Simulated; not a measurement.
# N2ErRb, r2SCAN: a self-consistent calculation at fixed positions

Program: an electronic-structure code (development build), plane waves with its own PAW datasets. The cell is a known structure type with other elements put in, then strained and with its atoms displaced. It was generated, and needn't be a real material.

## Input

Lengths are in Å, energies in eV and positions fractional. Keys for the starting density, mixing and convergence are left out.

```yaml
crystal:
  lattice:
    - [3.505899, -0.052796, -0.069946]
    - [-1.798672, 3.015452, 0.136195]
    - [-1.899297, 1.241829, 6.641702]
  atoms:
    - { symbol: "N", position: [0.224899, 0.846107, 0.664542] }
    - { symbol: "N", position: [0.770852, 0.287525, 0.28468] }
    - { symbol: Er, position: [0.496887, 0.489344, 0.493782] }
    - { symbol: Rb, position: [0.000592, 0.072246, 0.993186] }
kpoints:
  mp_grid: { grid: [6, 6, 3], shift: [0.0, 0.0, 0.5] }
magnetization:
  spin_polarized: false
scf:
  occupations: { method: fermi_dirac, width: 0.1129 }
  lower_state_search: standard
hamiltonian:
  pseudopotentials: { kind: paw }
  xc: r2scan
basis:
  ecutwfc: 500
```

## Result

- Free energy: -16144.7906 eV per cell, -4036.1976 eV per atom (its zero depends on the PAW datasets)
- Energy extrapolated to zero smearing: -16144.6268 eV per cell
- Valence electrons: 41
- k-points at the start of the run: 56
- Spin: not polarised

Electrons near each atom are the smooth valence density's integral over a sphere (radii in Å: N 1.02, Er 1.40, Rb 1.40). The spheres may overlap, only waves up to 11 Å⁻¹ are summed, and the values aren't ionic charges.

| Atom | Electrons |
|---|---|
| N 1 | 4.75 |
| N 2 | 4.61 |
| Er 3 | 20.25 |
| Rb 4 | 7.56 |

Long-wave Fourier components of the smooth valence density, as its integral over the cell times exp(-iG·r), in electrons:

| h k l | d, Å | Re | Im |
|---|---|---|---|
| 0 0 1 | 6.558 | -15.8 | -1.02 |
| 0 0 2 | 3.279 | 14.7 | -0.12 |
| 1 -1 -1 | 3.054 | -10.3 | 3.09 |
| 1 0 0 | 2.950 | -9.20 | -0.30 |
| 0 1 0 | 2.921 | -9.32 | -3.22 |
| 0 1 1 | 2.909 | 11.4 | 1.62 |
| 1 -1 0 | 2.866 | 11.9 | -1.61 |
| 1 0 -1 | 2.855 | 11.5 | 0.49 |
| 1 -1 -2 | 2.680 | 22.2 | 0.22 |
| 1 0 1 | 2.552 | 21.1 | 1.77 |
| 0 1 -1 | 2.479 | 19.3 | -3.85 |
| 0 1 2 | 2.457 | -6.54 | -3.22 |
| 1 0 -2 | 2.377 | -6.32 | -0.46 |
| 1 -1 1 | 2.340 | -6.69 | 3.32 |

This state isn't known to be the ground state.
